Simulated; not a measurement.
# HGa2S4, r2SCAN: a self-consistent calculation at fixed positions

Program: an electronic-structure code (development build), plane waves with its own PAW datasets. The cell is a known structure type with other elements put in, at an estimated volume. It was generated, and needn't be a real material.

## Input

Lengths are in Å, energies in eV and positions fractional. Keys for the starting density, mixing and convergence are left out.

```yaml
crystal:
  lattice:
    - [3.567705, 0.0, 0.0]
    - [-1.783853, 3.089726, 0.0]
    - [0.0, 0.0, 11.771279]
  atoms:
    - { symbol: H, position: [0.0, 0.0, 0.5] }
    - { symbol: Ga, position: [0.3333, 0.6667, 0.2092] }
    - { symbol: Ga, position: [0.6667, 0.3333, 0.7908] }
    - { symbol: S, position: [0.3333, 0.6667, 0.8694] }
    - { symbol: S, position: [0.6667, 0.3333, 0.1306] }
    - { symbol: S, position: [0.3333, 0.6667, 0.3927] }
    - { symbol: S, position: [0.6667, 0.3333, 0.6073] }
kpoints:
  mp_grid: { grid: [6, 6, 2], shift: [0.0, 0.0, 0.0] }
magnetization:
  spin_polarized: false
scf:
  occupations: { method: fermi_dirac, width: 0.027 }
  lower_state_search: "off"
hamiltonian:
  pseudopotentials: { kind: paw }
  xc: r2scan
basis:
  ecutwfc: 500
```

## Result

- Free energy: -11220.1459 eV per cell, -1602.8780 eV per atom (its zero depends on the PAW datasets)
- Energy extrapolated to zero smearing: -11220.1440 eV per cell
- Valence electrons: 51
- k-points at the start of the run: 26
- Spin: not polarised

Electrons near each atom are the smooth valence density's integral over a sphere (radii in Å: H 0.66, Ga 1.40, S 1.32). The spheres may overlap, only waves up to 11 Å⁻¹ are summed, and the values aren't ionic charges.

| Atom | Electrons |
|---|---|
| H 1 | 0.35 |
| Ga 2 | 12.55 |
| Ga 3 | 12.55 |
| S 4 | 5.51 |
| S 5 | 5.51 |
| S 6 | 5.17 |
| S 7 | 5.17 |

Long-wave Fourier components of the smooth valence density, as its integral over the cell times exp(-iG·r), in electrons:

| h k l | d, Å | Re | Im |
|---|---|---|---|
| 0 0 1 | 11.771 | 4.23 | 0.00 |
| 0 0 2 | 5.886 | -17.7 | 0.00 |
| 0 0 3 | 3.924 | -17.1 | 0.00 |
| 0 1 0 | 3.090 | -14.2 | 0.00 |
| 1 0 0 | 3.090 | -14.2 | 0.00 |
| 1 -1 0 | 3.090 | -14.3 | 0.00 |
| 0 1 1 | 2.989 | 11.9 | 0.00 |
| 0 1 -1 | 2.989 | -17.1 | 0.00 |
| 1 0 1 | 2.989 | -17.1 | 0.00 |
| 1 0 -1 | 2.989 | 11.9 | 0.00 |
| 1 -1 1 | 2.989 | 11.9 | 0.00 |
| 1 -1 -1 | 2.989 | -17.1 | 0.00 |
| 0 0 4 | 2.943 | 0.22 | 0.00 |
| 0 1 2 | 2.736 | 7.50 | 0.00 |

This state isn't known to be the ground state.
